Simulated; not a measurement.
# Sb2Ag6Se6S, r2SCAN: a self-consistent calculation at fixed positions

Program: an electronic-structure code (development build), plane waves with its own PAW datasets. The cell is a crystal's, with a point defect. It was generated, and needn't be a real material.

## Input

Lengths are in Å, energies in eV and positions fractional. Keys for the starting density, mixing and convergence are left out.

```yaml
crystal:
  lattice:
    - [5.842771, 3.408642, 3.385268]
    - [-5.607846, 3.539341, 2.795555]
    - [0.230651, -6.7693, 2.894409]
  atoms:
    - { symbol: Sb, position: [0.994319, 0.987048, 0.96655] }
    - { symbol: Sb, position: [0.443087, 0.483539, 0.491379] }
    - { symbol: Ag, position: [0.481889, 0.277159, 0.930528] }
    - { symbol: Ag, position: [0.910424, 0.434997, 0.264948] }
    - { symbol: Ag, position: [0.276851, 0.914912, 0.463812] }
    - { symbol: Ag, position: [0.433747, 0.76124, 0.967698] }
    - { symbol: Ag, position: [0.768616, 0.952088, 0.404797] }
    - { symbol: Ag, position: [0.942725, 0.426487, 0.785342] }
    - { symbol: Se, position: [0.563076, 0.215659, 0.23771] }
    - { symbol: Se, position: [0.262664, 0.597363, 0.231695] }
    - { symbol: Se, position: [0.249209, 0.239402, 0.581203] }
    - { symbol: Se, position: [0.788781, 0.762019, 0.094776] }
    - { symbol: Se, position: [0.737967, 0.105855, 0.768685] }
    - { symbol: Se, position: [0.066747, 0.752565, 0.714161] }
    - { symbol: S, position: [0.708639, 0.776457, 0.783532] }
kpoints:
  mp_grid: { grid: [3, 3, 3], shift: [0.0, 0.5, 0.0] }
magnetization:
  spin_polarized: false
scf:
  occupations: { method: fermi_dirac, width: 0.0487 }
  lower_state_search: "off"
hamiltonian:
  pseudopotentials: { kind: paw }
  xc: r2scan
basis:
  ecutwfc: 500
```

## Result

- Free energy: -92391.4032 eV per cell, -6159.4269 eV per atom (its zero depends on the PAW datasets)
- Energy extrapolated to zero smearing: -92391.3927 eV per cell
- Valence electrons: 246
- k-points at the start of the run: 14
- Spin: not polarised

Electrons near each atom are the smooth valence density's integral over a sphere (radii in Å: Sb 1.40, Ag 1.40, Se 1.40, S 1.32). The spheres may overlap, only waves up to 11 Å⁻¹ are summed, and the values aren't ionic charges.

| Atom | Electrons |
|---|---|
| Sb 1 | 13.48 |
| Sb 2 | 13.18 |
| Ag 3 | 18.04 |
| Ag 4 | 17.88 |
| Ag 5 | 18.27 |
| Ag 6 | 17.92 |
| Ag 7 | 18.08 |
| Ag 8 | 18.04 |
| Se 9 | 15.08 |
| Se 10 | 15.18 |
| Se 11 | 15.31 |
| Se 12 | 15.37 |
| Se 13 | 15.26 |
| Se 14 | 15.22 |
| S 15 | 5.78 |

Long-wave Fourier components of the smooth valence density, as its integral over the cell times exp(-iG·r), in electrons:

| h k l | d, Å | Re | Im |
|---|---|---|---|
| 1 0 0 | 7.052 | -2.36 | 6.56 |
| 0 0 1 | 6.641 | 5.03 | 2.36 |
| 0 1 0 | 6.499 | 4.11 | 3.83 |
| 0 1 -1 | 5.922 | -13.7 | -0.23 |
| 1 0 -1 | 5.790 | -8.31 | 9.20 |
| 1 -1 0 | 5.701 | -13.9 | -0.38 |
| 1 -1 1 | 4.538 | 3.84 | 4.74 |
| 1 1 -1 | 4.532 | -0.44 | 0.65 |
| 1 0 1 | 4.236 | -1.00 | 38.4 |
| 1 1 0 | 4.196 | 4.71 | 31.9 |
| 1 -1 -1 | 4.141 | -6.91 | -3.30 |
| 0 1 1 | 3.947 | 1.87 | 19.3 |
| 2 0 -1 | 3.599 | 35.5 | -14.5 |
| 2 -1 0 | 3.579 | -32.0 | -0.20 |

This state isn't known to be the ground state.
